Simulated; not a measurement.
# Sr2Cu3Cl2O4, LDA: a self-consistent calculation at fixed positions

Program: an electronic-structure code (development build), plane waves with its own PAW datasets. The cell is strained, with displaced atoms. It was generated, and needn't be a real material.

## Input

Lengths are in Å, energies in eV and positions fractional. Keys for the starting density, mixing and convergence are left out.

```yaml
crystal:
  lattice:
    - [0.022663, 5.567041, 0.034327]
    - [5.447738, 0.022663, -0.059995]
    - [2.804351, 2.755287, -6.408515]
  atoms:
    - { symbol: Sr, position: [0.328668, 0.381373, 0.282304] }
    - { symbol: Sr, position: [0.653831, 0.630547, 0.735164] }
    - { symbol: Cu, position: [0.44963, 0.018478, 0.010694] }
    - { symbol: Cu, position: [0.020993, 0.432838, 0.027292] }
    - { symbol: Cu, position: [0.018737, 0.998417, 0.003233] }
    - { symbol: Cl, position: [0.74588, 0.292337, 0.507826] }
    - { symbol: Cl, position: [0.228328, 0.760717, 0.5045] }
    - { symbol: O, position: [0.249791, 0.268241, 0.989099] }
    - { symbol: O, position: [0.215287, 0.744272, 0.010489] }
    - { symbol: O, position: [0.758901, 0.732102, 0.981175] }
    - { symbol: O, position: [0.768685, 0.212088, 0.948228] }
kpoints:
  mp_grid: { grid: [4, 4, 3], shift: [0.5, 0.5, 0.5] }
magnetization:
  spin_polarized: false
scf:
  occupations: { method: gaussian, width: 0.0214 }
  lower_state_search: "off"
hamiltonian:
  pseudopotentials: { kind: paw }
  xc: lda
basis:
  ecutwfc: 420
```

## Result

- Free energy: -30868.5995 eV per cell, -2806.2363 eV per atom (its zero depends on the PAW datasets)
- Energy extrapolated to zero smearing: -30868.5994 eV per cell
- Valence electrons: 115
- k-points at the start of the run: 24
- Spin: not polarised

Electrons near each atom are the smooth valence density's integral over a sphere (radii in Å: Sr 1.40, Cu 1.40, Cl 1.28, O 0.95). The spheres may overlap, only waves up to 11 Å⁻¹ are summed, and the values aren't ionic charges.

| Atom | Electrons |
|---|---|
| Sr 1 | 8.02 |
| Sr 2 | 8.09 |
| Cu 3 | 19.41 |
| Cu 4 | 19.93 |
| Cu 5 | 19.58 |
| Cl 6 | 6.19 |
| Cl 7 | 6.18 |
| O 8 | 5.99 |
| O 9 | 5.70 |
| O 10 | 5.51 |
| O 11 | 5.61 |

Long-wave Fourier components of the smooth valence density, as the integral over the cell of the density times exp(-iG·r), in electrons:

| h k l | d, Å | Re | Im |
|---|---|---|---|
| 0 0 1 | 6.394 | 60.7 | -1.39 |
| 1 0 0 | 5.128 | 12.8 | -9.67 |
| 1 0 1 | 5.081 | 4.49 | -11.6 |
| 0 1 1 | 5.051 | 11.5 | -6.18 |
| 0 1 0 | 4.972 | 6.94 | -7.90 |
| 1 1 1 | 3.910 | -13.7 | -2.80 |
| 1 -1 0 | 3.877 | -9.55 | -0.99 |
| 1 0 -1 | 3.405 | 29.5 | -5.86 |
| 0 1 2 | 3.393 | 25.6 | -5.11 |
| 1 0 2 | 3.364 | 19.7 | -13.2 |
| 1 -1 -1 | 3.351 | -7.39 | -0.82 |
| 1 1 2 | 3.346 | -9.11 | -1.25 |
| 1 1 0 | 3.325 | -8.81 | -7.73 |
| 0 1 -1 | 3.322 | 24.9 | -8.55 |

This state isn't known to be the ground state.
